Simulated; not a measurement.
# CsF5Nb, PBE: a self-consistent calculation at fixed positions

Program: an electronic-structure code (development build), plane waves with its own PAW datasets. The cell is a crystal's, with a point defect. It was generated, and needn't be a real material.

## Input

Lengths are in Å, energies in eV and positions fractional. Keys for the starting density, mixing and convergence are left out.

```yaml
crystal:
  lattice:
    - [3.960148, 2.241769, 2.85859]
    - [-3.90444, 2.322033, 2.711068]
    - [0.097365, -4.502777, 2.733897]
  atoms:
    - { symbol: Cs, position: [0.98595, 0.998981, 0.041464] }
    - { symbol: F, position: [0.194452, 0.605101, 0.266875] }
    - { symbol: F, position: [0.301286, 0.187294, 0.56197] }
    - { symbol: F, position: [0.773952, 0.398393, 0.685653] }
    - { symbol: F, position: [0.687945, 0.811461, 0.377358] }
    - { symbol: F, position: [0.364561, 0.658549, 0.827822] }
    - { symbol: Nb, position: [0.504575, 0.518184, 0.507803] }
kpoints:
  mp_grid: { grid: [4, 4, 4], shift: [0.5, 0.5, 0.0] }
magnetization:
  spin_polarized: false
scf:
  occupations: { method: fermi_dirac }
  lower_state_search: "off"
hamiltonian:
  pseudopotentials: { kind: paw }
  xc: pbe
basis:
  ecutwfc: 420
```

## Result

- Free energy: -14270.3140 eV per cell, -2038.6163 eV per atom (its zero depends on the PAW datasets)
- Energy extrapolated to zero smearing: -14270.2114 eV per cell
- Valence electrons: 57
- k-points at the start of the run: 32
- Spin: not polarised

Electrons near each atom are the smooth valence density's integral over a sphere (radii in Å: Cs 1.40, F 0.96, Nb 1.40). The spheres may overlap, only waves up to 11 Å⁻¹ are summed, and the values aren't ionic charges.

| Atom | Electrons |
|---|---|
| Cs 1 | 6.70 |
| F 2 | 6.67 |
| F 3 | 6.68 |
| F 4 | 6.73 |
| F 5 | 6.70 |
| F 6 | 6.67 |
| Nb 7 | 11.61 |

Long-wave Fourier components of the smooth valence density, as its integral over the cell times exp(-iG·r), in electrons:

| h k l | d, Å | Re | Im |
|---|---|---|---|
| 1 0 0 | 5.337 | -9.43 | -4.15 |
| 0 1 0 | 5.225 | -12.7 | 6.84 |
| 0 0 1 | 5.213 | -15.0 | 2.19 |
| 0 1 -1 | 3.955 | 1.07 | 8.70 |
| 1 -1 0 | 3.930 | 10.7 | 6.34 |
| 1 0 -1 | 3.885 | 14.7 | 3.13 |
| 1 0 1 | 3.591 | 11.7 | -7.69 |
| 1 1 0 | 3.564 | 10.2 | -1.56 |
| 0 1 1 | 3.472 | 16.8 | -1.00 |
| 1 -1 1 | 3.199 | -3.11 | 2.18 |
| 1 1 -1 | 3.156 | -3.95 | -4.32 |
| 1 -1 -1 | 3.080 | -15.1 | 5.97 |
| 1 1 1 | 2.766 | 16.4 | 8.98 |
| 2 0 0 | 2.668 | -9.08 | 2.85 |

This state isn't known to be the ground state.
